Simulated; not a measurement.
# N8Be4Si4, r2SCAN: a self-consistent calculation at fixed positions

Program: an electronic-structure code (development build), plane waves with its own PAW datasets. The cell is strained, with displaced atoms. It was generated, and needn't be a real material.

## Input

Lengths are in Å, energies in eV and positions fractional. Keys for the starting density, mixing and convergence are left out.

```yaml
crystal:
  lattice:
    - [4.889246, 0.000864, 0.065186]
    - [0.000998, 5.595119, 0.027381]
    - [0.061217, 0.022268, 4.575377]
  atoms:
    - { symbol: "N", position: [0.071321, 0.122178, 0.381014] }
    - { symbol: "N", position: [0.922164, 0.869166, 0.895367] }
    - { symbol: "N", position: [0.413036, 0.617094, 0.84994] }
    - { symbol: "N", position: [0.595319, 0.36988, 0.392134] }
    - { symbol: Be, position: [0.086341, 0.615083, 0.007037] }
    - { symbol: Be, position: [0.923126, 0.368503, 0.48968] }
    - { symbol: Be, position: [0.421506, 0.116247, 0.494943] }
    - { symbol: Be, position: [0.573264, 0.863145, 0.016799] }
    - { symbol: "N", position: [0.081706, 0.627596, 0.377659] }
    - { symbol: "N", position: [0.926312, 0.363801, 0.880332] }
    - { symbol: "N", position: [0.426199, 0.128894, 0.862639] }
    - { symbol: "N", position: [0.561443, 0.876139, 0.3898] }
    - { symbol: Si, position: [0.087583, 0.136984, 0.006193] }
    - { symbol: Si, position: [0.923411, 0.875113, 0.512081] }
    - { symbol: Si, position: [0.430744, 0.643076, 0.503176] }
    - { symbol: Si, position: [0.581902, 0.372145, 0.979427] }
kpoints:
  mp_grid: { grid: [4, 3, 4], shift: [0.5, 0.5, 0.0] }
magnetization:
  spin_polarized: false
scf:
  occupations: { method: fermi_dirac }
  lower_state_search: "off"
hamiltonian:
  pseudopotentials: { kind: paw }
  xc: r2scan
basis:
  ecutwfc: 500
```

## Result

- Free energy: -6027.6429 eV per cell, -376.7277 eV per atom (its zero depends on the PAW datasets)
- Energy extrapolated to zero smearing: -6027.6429 eV per cell
- Valence electrons: 64
- k-points at the start of the run: 24
- Spin: not polarised

Electrons near each atom are the smooth valence density's integral over a sphere (radii in Å: N 1.02, Be 1.31, Si 1.40). The spheres may overlap, only waves up to 11 Å⁻¹ are summed, and the values aren't ionic charges.

| Atom | Electrons |
|---|---|
| N 1 | 5.48 |
| N 2 | 5.33 |
| N 3 | 5.52 |
| N 4 | 5.28 |
| Be 5 | 3.79 |
| Be 6 | 3.97 |
| Be 7 | 4.07 |
| Be 8 | 3.39 |
| N 9 | 5.38 |
| N 10 | 5.49 |
| N 11 | 5.42 |
| N 12 | 5.55 |
| Si 13 | 6.11 |
| Si 14 | 5.80 |
| Si 15 | 6.68 |
| Si 16 | 5.80 |

Long-wave Fourier components of the smooth valence density, as the integral over the cell of the density times exp(-iG·r), in electrons:

| h k l | d, Å | Re | Im |
|---|---|---|---|
| 0 1 0 | 5.595 | 0.16 | -0.33 |
| 1 0 0 | 4.888 | 0.12 | -0.24 |
| 0 0 1 | 4.574 | -1.12 | 1.11 |
| 1 1 0 | 3.681 | 2.32 | -0.40 |
| 1 -1 0 | 3.681 | 0.55 | 0.27 |
| 0 1 1 | 3.558 | 0.25 | -2.87 |
| 0 1 -1 | 3.524 | -0.57 | -1.44 |
| 1 0 1 | 3.385 | 1.76 | -1.34 |
| 1 0 -1 | 3.296 | 0.93 | 1.46 |
| 1 1 1 | 2.906 | -1.10 | 0.79 |
| 1 -1 1 | 2.887 | 0.47 | 0.14 |
| 1 -1 -1 | 2.849 | 1.16 | -1.08 |
| 1 1 -1 | 2.831 | 0.06 | 0.51 |
| 0 2 0 | 2.797 | -1.10 | -0.06 |

This state isn't known to be the ground state.
